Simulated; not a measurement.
# HgSb2O6, a composed functional: a self-consistent calculation at fixed positions

Program: an electronic-structure code (development build), plane waves with its own PAW datasets. The cell is a known structure type with other elements put in, then strained and with its atoms displaced. It was generated, and needn't be a real material.

## Input

Lengths are in Å, energies in eV and positions fractional. Keys for the starting density, mixing and convergence are left out.

```yaml
crystal:
  lattice:
    - [5.038793, -0.007273, -0.062182]
    - [-2.525695, 4.294812, -0.016022]
    - [-0.063914, -0.055916, 5.189969]
  atoms:
    - { symbol: Hg, position: [0.005669, 0.9973, 0.997985] }
    - { symbol: Sb, position: [0.330053, 0.650942, 0.501228] }
    - { symbol: Sb, position: [0.694587, 0.357452, 0.481668] }
    - { symbol: O, position: [0.345092, 0.98152, 0.302207] }
    - { symbol: O, position: [0.986162, 0.388241, 0.299521] }
    - { symbol: O, position: [0.60736, 0.607824, 0.304814] }
    - { symbol: O, position: [0.980276, 0.625812, 0.667715] }
    - { symbol: O, position: [0.609155, 0.98447, 0.697284] }
    - { symbol: O, position: [0.368098, 0.392268, 0.70581] }
kpoints:
  mp_grid: { grid: [4, 4, 4], shift: [0.0, 0.5, 0.0] }
magnetization:
  spin_polarized: false
scf:
  occupations: { method: fermi_dirac, width: 0.0101 }
  lower_state_search: "off"
hamiltonian:
  pseudopotentials: { kind: paw }
  xc: { exchange: { slater: 0.59, rpw86: 0.41 }, correlation: lda }
basis:
  ecutwfc: 420
```

## Result

- Free energy: -29979.5167 eV per cell, -3331.0574 eV per atom (its zero depends on the PAW datasets)
- Energy extrapolated to zero smearing: -29979.5167 eV per cell
- Valence electrons: 86
- k-points at the start of the run: 32
- Spin: not polarised

Electrons near each atom are the smooth valence density's integral over a sphere (radii in Å: Hg 1.40, Sb 1.40, O 0.95). The spheres may overlap, only waves up to 11 Å⁻¹ are summed, and the values aren't ionic charges.

| Atom | Electrons |
|---|---|
| Hg 1 | 18.28 |
| Sb 2 | 15.46 |
| Sb 3 | 15.73 |
| O 4 | 5.81 |
| O 5 | 6.07 |
| O 6 | 6.00 |
| O 7 | 6.09 |
| O 8 | 5.85 |
| O 9 | 5.89 |

Long-wave Fourier components of the smooth valence density, as its integral over the cell times exp(-iG·r), in electrons:

| h k l | d, Å | Re | Im |
|---|---|---|---|
| 0 0 1 | 5.188 | -18.4 | -1.36 |
| 1 -1 0 | 4.351 | 0.88 | -0.89 |
| 1 0 0 | 4.338 | 2.23 | -0.38 |
| 0 1 0 | 4.290 | -3.18 | 2.09 |
| 1 0 -1 | 3.382 | 21.2 | -0.74 |
| 1 -1 -1 | 3.350 | 26.6 | -1.99 |
| 0 1 -1 | 3.342 | 27.9 | -2.66 |
| 1 -1 1 | 3.317 | 21.8 | 1.39 |
| 1 0 1 | 3.276 | 21.9 | -1.63 |
| 0 1 1 | 3.271 | 25.4 | -0.10 |
| 0 0 2 | 2.594 | 8.01 | 1.22 |
| 2 -1 0 | 2.519 | 14.0 | -5.24 |
| 1 -2 0 | 2.491 | 13.8 | -1.14 |
| 1 1 0 | 2.484 | 15.0 | -3.30 |

This state isn't known to be the ground state.
